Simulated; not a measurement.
# CrNaO2, PBE with spin-orbit coupling: a self-consistent calculation at fixed positions

Program: an electronic-structure code (development build), plane waves with its own PAW datasets. The cell is a known structure type with other elements put in, then strained and with its atoms displaced. It was generated, and needn't be a real material.

## Input

Lengths are in Å, energies in eV and positions fractional. Keys for the starting density, mixing and convergence are left out.

```yaml
crystal:
  lattice:
    - [1.551637, 2.673418, -0.005107]
    - [-1.519796, 2.655035, 0.023772]
    - [-0.063214, -1.75652, 5.572943]
  atoms:
    - { symbol: Cr, position: [0.49624, 0.56894, 0.512529], spin: 3, spin_axis: [-0.01082, -0.30059, 0.95369] }
    - { symbol: Na, position: [0.973503, 0.996179, 0.00311] }
    - { symbol: O, position: [0.294425, 0.148399, 0.695578] }
    - { symbol: O, position: [0.859088, 0.727296, 0.3227] }
kpoints:
  mp_grid: { grid: [7, 7, 3], shift: [0.5, 0.0, 0.5] }
magnetization:
  noncollinear: true
  spin_orbit: true
scf:
  occupations: { method: fermi_dirac }
hamiltonian:
  pseudopotentials: { kind: paw_fr }
  xc: pbe
basis:
  ecutwfc: 420
```

## Result

- Free energy: -6000.8678 eV per cell, -1500.2169 eV per atom (its zero depends on the PAW datasets)
- Energy extrapolated to zero smearing: -6000.8666 eV per cell
- Valence electrons: 35
- k-points at the start of the run: 147
- Spin: spinor wavefunctions
- Total spin moment of the cell: about (0.0, -0.9, 2.9) μB

Electrons near each atom are the smooth valence density's integral over a sphere (radii in Å: Cr 1.40, Na 1.40, O 0.95). The spheres may overlap, only waves up to 11 Å⁻¹ are summed, and the values aren't ionic charges. The spin moments are the program's own, under a smooth weight round each atom that overlaps its neighbours', so an atom can show some of a neighbour's spin and they needn't add up to the total.

| Atom | Electrons | Spin moment (x, y, z), μB |
|---|---|---|
| Cr 1 | 14.27 | -0.03, -0.77, 2.43 |
| Na 2 | 8.40 | 0.00, 0.00, 0.01 |
| O 3 | 5.76 | -0.01, -0.13, 0.41 |
| O 4 | 5.70 | 0.00, -0.10, 0.32 |

Long-wave Fourier components of the smooth valence density, as its integral over the cell times exp(-iG·r), in electrons:

| h k l | d, Å | Re | Im |
|---|---|---|---|
| 0 0 1 | 5.578 | -8.47 | 1.03 |
| 0 0 2 | 2.789 | 9.17 | -0.95 |
| 1 0 0 | 2.636 | -0.83 | 0.09 |
| 1 1 -1 | 2.628 | -2.34 | 4.10 |
| 0 1 0 | 2.622 | 0.49 | 4.46 |
| 1 0 -1 | 2.557 | 7.25 | 5.29 |
| 1 1 0 | 2.544 | 6.55 | -1.49 |
| 0 1 -1 | 2.509 | 6.83 | -6.00 |
| 0 1 1 | 2.257 | 17.7 | -1.77 |
| 1 0 1 | 2.240 | 18.1 | -2.55 |
| 1 1 -2 | 2.240 | 19.4 | -0.40 |
| 1 0 -2 | 2.103 | 1.84 | -1.45 |
| 1 1 1 | 2.092 | 3.99 | 3.52 |
| 0 1 -2 | 2.056 | 1.66 | 3.84 |

This state isn't known to be the ground state.
